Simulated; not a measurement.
# Ge2Au2Y2, PBE: a self-consistent calculation at fixed positions

Program: an electronic-structure code (development build), plane waves with its own PAW datasets. The cell is disordered. It was generated, and needn't be a real material.

## Input

Lengths are in Å, energies in eV and positions fractional. Keys for the starting density, mixing and convergence are left out.

```yaml
crystal:
  lattice:
    - [4.18317, -0.16707, -0.771773]
    - [-0.318006, 5.288726, 0.458553]
    - [0.066515, 0.386902, 5.932734]
  atoms:
    - { symbol: Ge, position: [0.257841, 0.733457, 0.863865] }
    - { symbol: Ge, position: [0.024958, 0.829523, 0.453813] }
    - { symbol: Au, position: [0.839454, 0.597683, 0.112563] }
    - { symbol: Au, position: [0.222449, 0.413013, 0.483028] }
    - { symbol: "Y", position: [0.327006, 0.183972, 0.094474] }
    - { symbol: "Y", position: [0.721982, 0.098086, 0.699225] }
kpoints:
  mp_grid: { grid: [4, 4, 3], shift: [0.0, 0.0, 0.0] }
magnetization:
  spin_polarized: false
scf:
  occupations: { method: fermi_dirac }
  lower_state_search: "off"
hamiltonian:
  pseudopotentials: { kind: paw }
  xc: pbe
basis:
  ecutwfc: 420
```

## Result

- Free energy: -42587.2742 eV per cell, -7097.8790 eV per atom (its zero depends on the PAW datasets)
- Energy extrapolated to zero smearing: -42587.2155 eV per cell
- Valence electrons: 88
- k-points at the start of the run: 26
- Spin: not polarised

Electrons near each atom are the smooth valence density's integral over a sphere (radii in Å: Ge 1.40, Au 1.40, Y 1.40). The spheres may overlap, only waves up to 11 Å⁻¹ are summed, and the values aren't ionic charges.

| Atom | Electrons |
|---|---|
| Ge 1 | 13.17 |
| Ge 2 | 13.22 |
| Au 3 | 18.01 |
| Au 4 | 18.03 |
| Y 5 | 8.94 |
| Y 6 | 8.99 |

Long-wave Fourier components of the smooth valence density, as the integral over the cell of the density times exp(-iG·r), in electrons:

| h k l | d, Å | Re | Im |
|---|---|---|---|
| 0 0 1 | 5.804 | -3.21 | -3.28 |
| 0 1 0 | 5.237 | -12.2 | 11.3 |
| 1 0 0 | 4.176 | 16.4 | -14.4 |
| 0 1 1 | 4.175 | -2.90 | 18.4 |
| 1 0 -1 | 3.677 | -13.9 | 17.8 |
| 0 1 -1 | 3.653 | -1.29 | -2.42 |
| 1 -1 0 | 3.418 | -1.73 | -9.56 |
| 1 -1 -1 | 3.272 | 7.34 | -0.70 |
| 1 0 1 | 3.161 | -4.07 | 1.86 |
| 1 1 0 | 3.131 | -6.36 | 18.1 |
| 0 0 2 | 2.902 | 17.3 | -1.86 |
| 1 1 -1 | 2.801 | -0.31 | -36.5 |
| 1 1 1 | 2.712 | -8.19 | -1.92 |
| 1 -1 1 | 2.701 | -23.2 | -25.8 |

This state isn't known to be the ground state.
